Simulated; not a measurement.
# NiOAs5Ge5, PBE: a self-consistent calculation at fixed positions

Program: an electronic-structure code (development build), plane waves with its own PAW datasets. The cell is a stack of two films. It was generated, and needn't be a real material.

## Input

Lengths are in Å, energies in eV and positions fractional. Keys for the starting density, mixing and convergence are left out.

```yaml
crystal:
  lattice:
    - [3.259571, -0.013482, -0.003465]
    - [1.641946, -2.84315, 0.093165]
    - [-0.023548, -0.714918, 22.89504]
  atoms:
    - { symbol: Ni, position: [0.816807, 0.948104, 0.058056] }
    - { symbol: O, position: [0.449383, 0.599762, 0.023589] }
    - { symbol: As, position: [0.0508, 0.764736, 0.222624] }
    - { symbol: As, position: [0.788078, 0.330759, 0.396794] }
    - { symbol: As, position: [0.493487, 0.905804, 0.575086] }
    - { symbol: As, position: [0.238196, 0.464295, 0.748864] }
    - { symbol: As, position: [0.912771, 0.076332, 0.926982] }
    - { symbol: Ge, position: [0.768025, 0.362801, 0.148408] }
    - { symbol: Ge, position: [0.495664, 0.908722, 0.324118] }
    - { symbol: Ge, position: [0.23174, 0.440805, 0.497039] }
    - { symbol: Ge, position: [0.922753, 0.074604, 0.673277] }
    - { symbol: Ge, position: [0.638118, 0.648897, 0.855337] }
kpoints:
  mp_grid: { grid: [6, 6, 1], shift: [0.5, 0.0, 0.0] }
magnetization:
  spin_polarized: false
scf:
  occupations: { method: fermi_dirac }
  lower_state_search: "off"
hamiltonian:
  pseudopotentials: { kind: paw }
  xc: pbe
basis:
  ecutwfc: 420
```

## Result

- Free energy: -52155.3698 eV per cell, -4346.2808 eV per atom (its zero depends on the PAW datasets)
- Energy extrapolated to zero smearing: -52155.2393 eV per cell
- Valence electrons: 169
- k-points at the start of the run: 18
- Spin: not polarised

Electrons near each atom are the smooth valence density's integral over a sphere (radii in Å: Ni 1.38, O 0.95, As 1.40, Ge 1.40). The spheres may overlap, only waves up to 11 Å⁻¹ are summed, and the values aren't ionic charges.

| Atom | Electrons |
|---|---|
| Ni 1 | 17.56 |
| O 2 | 5.51 |
| As 3 | 14.07 |
| As 4 | 14.13 |
| As 5 | 14.04 |
| As 6 | 14.02 |
| As 7 | 14.03 |
| Ge 8 | 12.98 |
| Ge 9 | 13.00 |
| Ge 10 | 12.92 |
| Ge 11 | 12.91 |
| Ge 12 | 13.00 |

Long-wave Fourier components of the smooth valence density, as its integral over the cell times exp(-iG·r), in electrons:

| h k l | d, Å | Re | Im |
|---|---|---|---|
| 0 0 1 | 22.858 | 3.56 | -3.24 |
| 0 0 2 | 11.429 | 2.33 | -4.39 |
| 0 0 3 | 7.619 | 0.67 | -4.25 |
| 0 0 4 | 5.715 | -5.72 | -1.98 |
| 0 0 5 | 4.572 | -8.48 | 3.14 |
| 0 0 6 | 3.810 | -5.57 | -32.3 |
| 0 0 7 | 3.265 | -10.6 | -13.7 |
| 0 0 8 | 2.857 | -8.28 | -4.94 |
| 1 1 0 | 2.836 | 16.7 | 5.48 |
| 0 1 1 | 2.833 | 11.5 | 6.54 |
| 0 1 0 | 2.832 | 8.28 | 4.55 |
| 1 1 1 | 2.824 | 21.0 | 4.87 |
| 1 0 0 | 2.815 | 7.06 | 23.2 |
| 1 0 -1 | 2.805 | 0.99 | 25.7 |

This state isn't known to be the ground state.
